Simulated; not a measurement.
# Pd4Ce2Pb2, PBE: a self-consistent calculation at fixed positions

Program: an electronic-structure code (development build), plane waves with its own PAW datasets. The cell is a known structure type with other elements put in, then strained and with its atoms displaced. It was generated, and needn't be a real material.

## Input

Lengths are in Å, energies in eV and positions fractional. Keys for the starting density, mixing and convergence are left out.

```yaml
crystal:
  lattice:
    - [2.437079, 4.228925, -0.000173]
    - [-2.395382, 4.204851, 0.009661]
    - [-0.019548, 0.010888, 9.648903]
  atoms:
    - { symbol: Pd, position: [0.385726, 0.233362, 0.559301], spin: 1.0 }
    - { symbol: Pd, position: [0.746564, 0.615783, 0.075086], spin: 1.0 }
    - { symbol: Pd, position: [0.298806, 0.387238, 0.935796], spin: 1.0 }
    - { symbol: Pd, position: [0.670524, 0.588182, 0.40536], spin: 1.0 }
    - { symbol: Ce, position: [0.344918, 0.362907, 0.23249], spin: 1.0 }
    - { symbol: Ce, position: [0.697761, 0.616459, 0.772424], spin: 1.0 }
    - { symbol: Pb, position: [0.067532, 0.981193, 0.005009], spin: 0.0 }
    - { symbol: Pb, position: [0.021489, 0.02227, 0.472442], spin: 0.0 }
kpoints:
  mp_grid: { grid: [4, 4, 2], shift: [0.5, 0.0, 0.5] }
magnetization:
  spin_polarized: true
scf:
  occupations: { method: gaussian, width: 0.0411 }
hamiltonian:
  pseudopotentials: { kind: paw }
  xc: pbe
basis:
  ecutwfc: 420
```

## Result

- Free energy: -64858.1641 eV per cell, -8107.2705 eV per atom (its zero depends on the PAW datasets)
- Energy extrapolated to zero smearing: -64858.1574 eV per cell
- Valence electrons: 124
- k-points at the start of the run: 16
- Spin: collinear
- Total spin moment of the cell: about 1.9 μB

Electrons near each atom are the smooth valence density's integral over a sphere (radii in Å: Pd 1.40, Ce 1.40, Pb 1.40). The spheres may overlap, only waves up to 11 Å⁻¹ are summed, and the values aren't ionic charges. The spin moments are the program's own, from other spheres that don't overlap.

| Atom | Electrons | Spin moment, μB |
|---|---|---|
| Pd 1 | 17.21 | 0.01 |
| Pd 2 | 17.33 | -0.01 |
| Pd 3 | 17.39 | -0.01 |
| Pd 4 | 17.32 | 0.00 |
| Ce 5 | 9.31 | 0.72 |
| Ce 6 | 9.24 | 0.93 |
| Pb 7 | 12.19 | 0.00 |
| Pb 8 | 12.20 | 0.01 |

Long-wave Fourier components of the smooth valence density, as its integral over the cell times exp(-iG·r), in electrons:

| h k l | d, Å | Re | Im |
|---|---|---|---|
| 0 0 1 | 9.649 | 3.75 | -7.16 |
| 0 0 2 | 4.824 | 41.4 | 5.89 |
| 1 1 0 | 4.217 | -11.8 | -7.61 |
| 1 0 0 | 4.211 | -9.67 | -0.79 |
| 0 1 0 | 4.175 | -22.4 | -7.35 |
| 1 1 1 | 3.867 | -12.7 | 0.46 |
| 1 0 -1 | 3.863 | -0.06 | -1.78 |
| 1 1 -1 | 3.861 | 5.96 | 8.48 |
| 1 0 1 | 3.856 | 19.5 | -5.60 |
| 0 1 1 | 3.838 | -3.93 | 14.3 |
| 0 1 -1 | 3.825 | -18.8 | 3.86 |
| 0 0 3 | 3.216 | 0.70 | -6.11 |
| 1 1 2 | 3.179 | 7.35 | 9.54 |
| 1 0 -2 | 3.176 | 6.51 | -8.29 |

This state isn't known to be the ground state. An open f shell has many self-consistent states, and a run often ends in a higher one.
